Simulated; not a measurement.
# Nb2O2Br2, a composed functional: a self-consistent calculation at fixed positions

Program: an electronic-structure code (development build), plane waves with its own PAW datasets. The cell is a known structure type with other elements put in, then strained and with its atoms displaced. It was generated, and needn't be a real material.

## Input

Lengths are in Å, energies in eV and positions fractional. Keys for the starting density, mixing and convergence are left out.

```yaml
crystal:
  lattice:
    - [3.789911, -0.008403, -0.043522]
    - [-0.008403, 3.841567, -0.018186]
    - [-0.081926, -0.034234, 7.079461]
  atoms:
    - { symbol: Nb, position: [0.992865, 0.493429, 0.158348], spin: 1.0 }
    - { symbol: Nb, position: [0.498729, 0.000539, 0.841729], spin: 1.0 }
    - { symbol: O, position: [0.994294, 0.990983, 0.999625] }
    - { symbol: O, position: [0.502232, 0.484227, 0.997768] }
    - { symbol: Br, position: [0.001498, 0.485461, 0.645637] }
    - { symbol: Br, position: [0.49596, 0.008141, 0.364944] }
kpoints:
  mp_grid: { grid: [3, 3, 2], shift: [0, 0, 0] }
magnetization:
  spin_polarized: true
scf:
  occupations: { method: methfessel_paxton, width: 0.024 }
  lower_state_search: full
hamiltonian:
  pseudopotentials: { kind: paw }
  xc:
    exchange: pbe
    correlation: pbe
    exx: { coeff: 0.408, omega: 0.319 }
basis:
  ecutwfc: 420
```

## Result

The hybrid ran on the mesh above. Its free energy and density were then corrected to a 5×5×3 mesh, by adding the change that a PBE run showed between the two meshes.

- Free energy: -15821.1799 eV per cell, -2636.8633 eV per atom (its zero depends on the PAW datasets)
- Valence electrons: 52
- k-points at the start of the run: 10
- Spin: collinear
- Total spin moment of the cell: about 0.0 μB

Electrons near each atom are the smooth valence density's integral over a sphere (radii in Å: Nb 1.40, O 0.95, Br 1.40). The spheres may overlap, only waves up to 11 Å⁻¹ are summed, and the values aren't ionic charges. The spin moments are the program's own, from other spheres that don't overlap.

| Atom | Electrons | Spin moment, μB |
|---|---|---|
| Nb 1 | 11.03 | -1.08 |
| Nb 2 | 11.08 | 1.08 |
| O 3 | 5.77 | 0.00 |
| O 4 | 5.77 | 0.00 |
| Br 5 | 6.18 | 0.01 |
| Br 6 | 6.16 | -0.01 |

Long-wave Fourier components of the smooth valence density, as its integral over the cell times exp(-iG·r), in electrons:

| h k l | d, Å | Re | Im |
|---|---|---|---|
| 0 0 1 | 7.078 | 16.1 | 0.35 |
| 0 1 0 | 3.841 | 0.05 | -1.18 |
| 1 0 0 | 3.789 | -0.01 | 0.41 |
| 0 0 2 | 3.539 | 2.29 | 0.28 |
| 0 1 -1 | 3.390 | -0.04 | -7.17 |
| 1 0 -1 | 3.373 | -0.13 | 7.63 |
| 0 1 1 | 3.363 | -0.27 | 6.98 |
| 1 0 1 | 3.309 | 0.44 | -6.61 |
| 1 -1 0 | 2.704 | -8.24 | -0.60 |
| 1 1 0 | 2.692 | -8.16 | 0.07 |
| 1 0 -2 | 2.617 | -0.58 | 14.8 |
| 0 1 -2 | 2.615 | 0.55 | -14.5 |
| 0 1 2 | 2.590 | 0.01 | 14.3 |
| 1 0 2 | 2.557 | 0.04 | -14.0 |

This state isn't known to be the ground state.
